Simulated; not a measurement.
# Sr2Cl4O7, r2SCAN: a self-consistent calculation at fixed positions

Program: an electronic-structure code (development build), plane waves with its own PAW datasets. The cell is a crystal's, with a point defect. It was generated, and needn't be a real material.

## Input

Lengths are in Å, energies in eV and positions fractional. Keys for the starting density, mixing and convergence are left out.

```yaml
crystal:
  lattice:
    - [6.013414, 0.002715, -0.002048]
    - [3.003812, -6.409213, -0.00258]
    - [0.002047, -0.001459, -6.012856]
  atoms:
    - { symbol: Sr, position: [0.262151, 0.522163, 0.748411] }
    - { symbol: Sr, position: [0.728042, 0.508113, 0.239758] }
    - { symbol: Cl, position: [0.563874, 0.848491, 0.749694] }
    - { symbol: Cl, position: [0.903887, 0.162996, 0.746739] }
    - { symbol: Cl, position: [0.44575, 0.180092, 0.254485] }
    - { symbol: Cl, position: [0.060243, 0.87426, 0.233094] }
    - { symbol: O, position: [0.040149, 0.288838, 0.885605] }
    - { symbol: O, position: [0.731307, 0.296203, 0.625079] }
    - { symbol: O, position: [0.803627, 0.720491, 0.625815] }
    - { symbol: O, position: [0.540394, 0.290543, 0.109889] }
    - { symbol: O, position: [0.96666, 0.714847, 0.089693] }
    - { symbol: O, position: [0.314766, 0.70839, 0.427438] }
    - { symbol: O, position: [0.221131, 0.29939, 0.417615] }
kpoints:
  mp_grid: { grid: [4, 3, 3], shift: [0.0, 0.5, 0.0] }
magnetization:
  spin_polarized: false
scf:
  occupations: { method: fermi_dirac }
  lower_state_search: "off"
hamiltonian:
  pseudopotentials: { kind: paw }
  xc: r2scan
basis:
  ecutwfc: 500
```

## Result

- Free energy: -15414.3417 eV per cell, -1185.7186 eV per atom (its zero depends on the PAW datasets)
- Energy extrapolated to zero smearing: -15414.3189 eV per cell
- Valence electrons: 90
- k-points at the start of the run: 19
- Spin: not polarised

Electrons near each atom are the smooth valence density's integral over a sphere (radii in Å: Sr 1.40, Cl 1.28, O 0.95). The spheres may overlap, only waves up to 11 Å⁻¹ are summed, and the values aren't ionic charges.

| Atom | Electrons |
|---|---|
| Sr 1 | 7.99 |
| Sr 2 | 7.99 |
| Cl 3 | 6.87 |
| Cl 4 | 8.46 |
| Cl 5 | 7.88 |
| Cl 6 | 6.39 |
| O 7 | 5.68 |
| O 8 | 6.32 |
| O 9 | 5.86 |
| O 10 | 6.04 |
| O 11 | 5.61 |
| O 12 | 5.52 |
| O 13 | 5.75 |

Long-wave Fourier components of the smooth valence density, as its integral over the cell times exp(-iG·r), in electrons:

| h k l | d, Å | Re | Im |
|---|---|---|---|
| 0 1 0 | 6.411 | -12.6 | -4.93 |
| 0 0 1 | 6.013 | -3.91 | 0.12 |
| 1 0 0 | 5.446 | 3.16 | 2.62 |
| 1 1 0 | 5.442 | 1.02 | 5.53 |
| 0 1 1 | 4.387 | 2.37 | -3.01 |
| 0 1 -1 | 4.385 | 0.37 | -3.64 |
| 1 0 1 | 4.037 | 0.28 | 7.78 |
| 1 1 1 | 4.037 | 4.07 | 1.88 |
| 1 0 -1 | 4.036 | 9.46 | -2.00 |
| 1 1 -1 | 4.033 | -6.91 | 5.66 |
| 1 -1 0 | 3.485 | 0.86 | -3.38 |
| 1 2 0 | 3.482 | -3.51 | -3.27 |
| 0 2 0 | 3.205 | -23.3 | 2.85 |
| 1 -1 -1 | 3.015 | 25.1 | -2.31 |

This state isn't known to be the ground state.
